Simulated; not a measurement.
# Sm4Ir8Si4, r2SCAN: a self-consistent calculation at fixed positions

Program: an electronic-structure code (development build), plane waves with its own PAW datasets. The cell is a known structure type with other elements put in, at an estimated volume. It was generated, and needn't be a real material.

## Input

Lengths are in Å, energies in eV and positions fractional. Keys for the starting density, mixing and convergence are left out.

```yaml
crystal:
  lattice:
    - [0.0, 4.086662, 0.0]
    - [4.086662, 0.0, 0.0]
    - [2.043331, 2.043331, -17.7776]
  atoms:
    - { symbol: Sm, position: [0.44951, 0.19951, 0.60098] }
    - { symbol: Sm, position: [0.19951, 0.44951, 0.10098] }
    - { symbol: Sm, position: [0.55049, 0.80049, 0.39902] }
    - { symbol: Sm, position: [0.80049, 0.55049, 0.89902] }
    - { symbol: Ir, position: [0.875, 0.125, 0.75] }
    - { symbol: Ir, position: [0.125, 0.875, 0.25] }
    - { symbol: Ir, position: [0.625, 0.375, 0.25] }
    - { symbol: Ir, position: [0.375, 0.625, 0.75] }
    - { symbol: Ir, position: [0.2719, 0.0219, 0.9562] }
    - { symbol: Ir, position: [0.0219, 0.2719, 0.4562] }
    - { symbol: Ir, position: [0.7281, 0.9781, 0.0438] }
    - { symbol: Ir, position: [0.9781, 0.7281, 0.5438] }
    - { symbol: Si, position: [0.33862, 0.08862, 0.82276] }
    - { symbol: Si, position: [0.08862, 0.33862, 0.32276] }
    - { symbol: Si, position: [0.66138, 0.91138, 0.17724] }
    - { symbol: Si, position: [0.91138, 0.66138, 0.67724] }
kpoints:
  mp_grid: { grid: [5, 5, 1], shift: [0.0, 0.0, 0.5] }
magnetization:
  spin_polarized: false
scf:
  occupations: { method: gaussian, width: 0.0589 }
  lower_state_search: standard
hamiltonian:
  pseudopotentials: { kind: paw }
  xc: r2scan
basis:
  ecutwfc: 500
```

## Result

- Free energy: -131174.7515 eV per cell, -8198.4220 eV per atom (its zero depends on the PAW datasets)
- Energy extrapolated to zero smearing: -131174.7307 eV per cell
- Valence electrons: 216
- k-points at the start of the run: 9
- Spin: not polarised

Electrons near each atom are the smooth valence density's integral over a sphere (radii in Å: Sm 1.40, Ir 1.40, Si 1.40). The spheres may overlap, only waves up to 11 Å⁻¹ are summed, and the values aren't ionic charges.

| Atom | Electrons |
|---|---|
| Sm 1 | 13.68 |
| Sm 2 | 13.68 |
| Sm 3 | 13.68 |
| Sm 4 | 13.68 |
| Ir 5 | 16.25 |
| Ir 6 | 16.25 |
| Ir 7 | 16.25 |
| Ir 8 | 16.25 |
| Ir 9 | 16.16 |
| Ir 10 | 16.16 |
| Ir 11 | 16.16 |
| Ir 12 | 16.16 |
| Si 13 | 4.09 |
| Si 14 | 4.09 |
| Si 15 | 4.09 |
| Si 16 | 4.09 |

Long-wave Fourier components of the smooth valence density, as its integral over the cell times exp(-iG·r), in electrons:

| h k l | d, Å | Re | Im |
|---|---|---|---|
| 0 0 2 | 8.889 | -0.41 | 0.00 |
| 0 0 4 | 4.444 | 35.9 | 0.00 |
| 0 1 0 | 4.060 | 8.76 | 0.00 |
| 0 1 1 | 4.060 | 8.76 | 0.00 |
| 1 0 0 | 4.060 | 8.76 | 0.00 |
| 1 0 1 | 4.060 | -8.76 | 0.00 |
| 0 1 2 | 3.863 | 5.90 | 0.00 |
| 0 1 -1 | 3.863 | 5.89 | 0.00 |
| 1 0 2 | 3.863 | 5.90 | 0.00 |
| 1 0 -1 | 3.863 | -5.89 | 0.00 |
| 0 1 3 | 3.543 | 19.2 | 0.00 |
| 0 1 -2 | 3.543 | 19.2 | 0.00 |
| 1 0 3 | 3.543 | -19.2 | 0.00 |
| 1 0 -2 | 3.543 | 19.2 | 0.00 |

This state isn't known to be the ground state.
